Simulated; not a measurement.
# ThPd2Ge2, PBE: a self-consistent calculation at fixed positions

Program: an electronic-structure code (development build), plane waves with its own PAW datasets. The cell is strained, with displaced atoms. It was generated, and needn't be a real material.

## Input

Lengths are in Å, energies in eV and positions fractional. Keys for the starting density, mixing and convergence are left out.

```yaml
crystal:
  lattice:
    - [0.001724, 4.235193, -0.000671]
    - [4.237702, 0.001724, 0.004885]
    - [2.113967, 2.119248, -4.986616]
  atoms:
    - { symbol: Th, position: [0.985843, 0.019508, 0.021044] }
    - { symbol: Pd, position: [0.753916, 0.257144, 0.486749] }
    - { symbol: Pd, position: [0.274439, 0.759899, 0.483588] }
    - { symbol: Ge, position: [0.401455, 0.362268, 0.236001] }
    - { symbol: Ge, position: [0.642202, 0.628263, 0.742029] }
kpoints:
  mp_grid: { grid: [5, 5, 4], shift: [0.0, 0.0, 0.5] }
magnetization:
  spin_polarized: false
scf:
  occupations: { method: fermi_dirac }
  lower_state_search: "off"
hamiltonian:
  pseudopotentials: { kind: paw }
  xc: pbe
basis:
  ecutwfc: 420
```

## Result

- Free energy: -35772.8301 eV per cell, -7154.5660 eV per atom (its zero depends on the PAW datasets)
- Energy extrapolated to zero smearing: -35772.7882 eV per cell
- Valence electrons: 76
- k-points at the start of the run: 50
- Spin: not polarised

Electrons near each atom are the smooth valence density's integral over a sphere (radii in Å: Th 1.40, Pd 1.40, Ge 1.40). The spheres may overlap, only waves up to 11 Å⁻¹ are summed, and the values aren't ionic charges.

| Atom | Electrons |
|---|---|
| Th 1 | 8.53 |
| Pd 2 | 17.67 |
| Pd 3 | 17.67 |
| Ge 4 | 13.51 |
| Ge 5 | 13.38 |

Long-wave Fourier components of the smooth valence density, as its integral over the cell times exp(-iG·r), in electrons:

| h k l | d, Å | Re | Im |
|---|---|---|---|
| 0 0 1 | 4.989 | -22.3 | -3.84 |
| 0 1 0 | 3.904 | -8.72 | -1.20 |
| 1 0 1 | 3.899 | -8.02 | 0.81 |
| 1 0 0 | 3.898 | -11.8 | 2.90 |
| 0 1 1 | 3.897 | -10.8 | -3.16 |
| 1 1 1 | 2.997 | -0.26 | -0.21 |
| 1 -1 0 | 2.994 | -0.64 | -1.59 |
| 0 1 -1 | 2.619 | 15.3 | -0.42 |
| 1 0 2 | 2.616 | 14.2 | -0.56 |
| 1 0 -1 | 2.615 | 15.8 | -2.12 |
| 0 1 2 | 2.613 | 13.5 | 0.83 |
| 1 1 0 | 2.571 | 22.2 | -2.92 |
| 1 -1 1 | 2.570 | 21.7 | 1.48 |
| 1 1 2 | 2.567 | 23.7 | 0.17 |

This state isn't known to be the ground state.
